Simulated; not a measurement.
# Ti3Pd5, PBE: a self-consistent calculation at fixed positions

Program: an electronic-structure code (development build), plane waves with its own PAW datasets. The cell matches entry 1522190 of the Crystallography Open Database, at 0.979 times its volume per atom.

## Input

Lengths are in Å, energies in eV and positions fractional. Keys for the starting density, mixing and convergence are left out.

```yaml
crystal:
  lattice:
    - [3.239962, 0.0, 0.0]
    - [0.0, 3.239962, 0.0]
    - [0.0, 0.0, 11.355257]
  atoms:
    - { symbol: Ti, position: [0.5, 0.5, 0.125] }
    - { symbol: Ti, position: [0.5, 0.5, 0.875] }
    - { symbol: Pd, position: [0.0, 0.0, 0.25] }
    - { symbol: Pd, position: [0.0, 0.0, 0.75] }
    - { symbol: Pd, position: [0.0, 0.0, 0.0] }
    - { symbol: Pd, position: [0.5, 0.5, 0.375] }
    - { symbol: Pd, position: [0.5, 0.5, 0.625] }
    - { symbol: Ti, position: [0.0, 0.0, 0.5] }
kpoints:
  mp_grid: { grid: [6, 6, 2], shift: [0.0, 0.0, 0.5] }
magnetization:
  spin_polarized: false
scf:
  occupations: { method: fermi_dirac }
  lower_state_search: "off"
hamiltonian:
  pseudopotentials: { kind: paw }
  xc: pbe
basis:
  ecutwfc: 420
```

## Result

- Free energy: -42367.6823 eV per cell, -5295.9603 eV per atom (its zero depends on the PAW datasets)
- Energy extrapolated to zero smearing: -42367.5643 eV per cell
- Valence electrons: 126
- k-points at the start of the run: 10
- Spin: not polarised

Electrons near each atom are the smooth valence density's integral over a sphere (radii in Å: Ti 1.40, Pd 1.40). The spheres may overlap, only waves up to 11 Å⁻¹ are summed, and the values aren't ionic charges.

| Atom | Electrons |
|---|---|
| Ti 1 | 10.98 |
| Ti 2 | 10.98 |
| Pd 3 | 17.49 |
| Pd 4 | 17.49 |
| Pd 5 | 17.55 |
| Pd 6 | 17.49 |
| Pd 7 | 17.49 |
| Ti 8 | 10.94 |

Long-wave Fourier components of the smooth valence density, as its integral over the cell times exp(-iG·r), in electrons:

| h k l | d, Å | Re | Im |
|---|---|---|---|
| 0 0 1 | 11.355 | -2.47 | 0.00 |
| 0 0 2 | 5.678 | -5.65 | 0.00 |
| 0 0 3 | 3.785 | 12.1 | 0.00 |
| 0 1 0 | 3.240 | 4.59 | 0.00 |
| 1 0 0 | 3.240 | 4.59 | 0.00 |
| 0 1 1 | 3.116 | 10.9 | 0.00 |
| 0 1 -1 | 3.116 | 10.9 | 0.00 |
| 1 0 1 | 3.116 | 10.9 | 0.00 |
| 1 0 -1 | 3.116 | 10.9 | 0.00 |
| 0 0 4 | 2.839 | 4.20 | 0.00 |
| 0 1 2 | 2.814 | -4.21 | 0.00 |
| 0 1 -2 | 2.814 | -4.21 | 0.00 |
| 1 0 2 | 2.814 | -4.21 | 0.00 |
| 1 0 -2 | 2.814 | -4.21 | 0.00 |

This state isn't known to be the ground state.
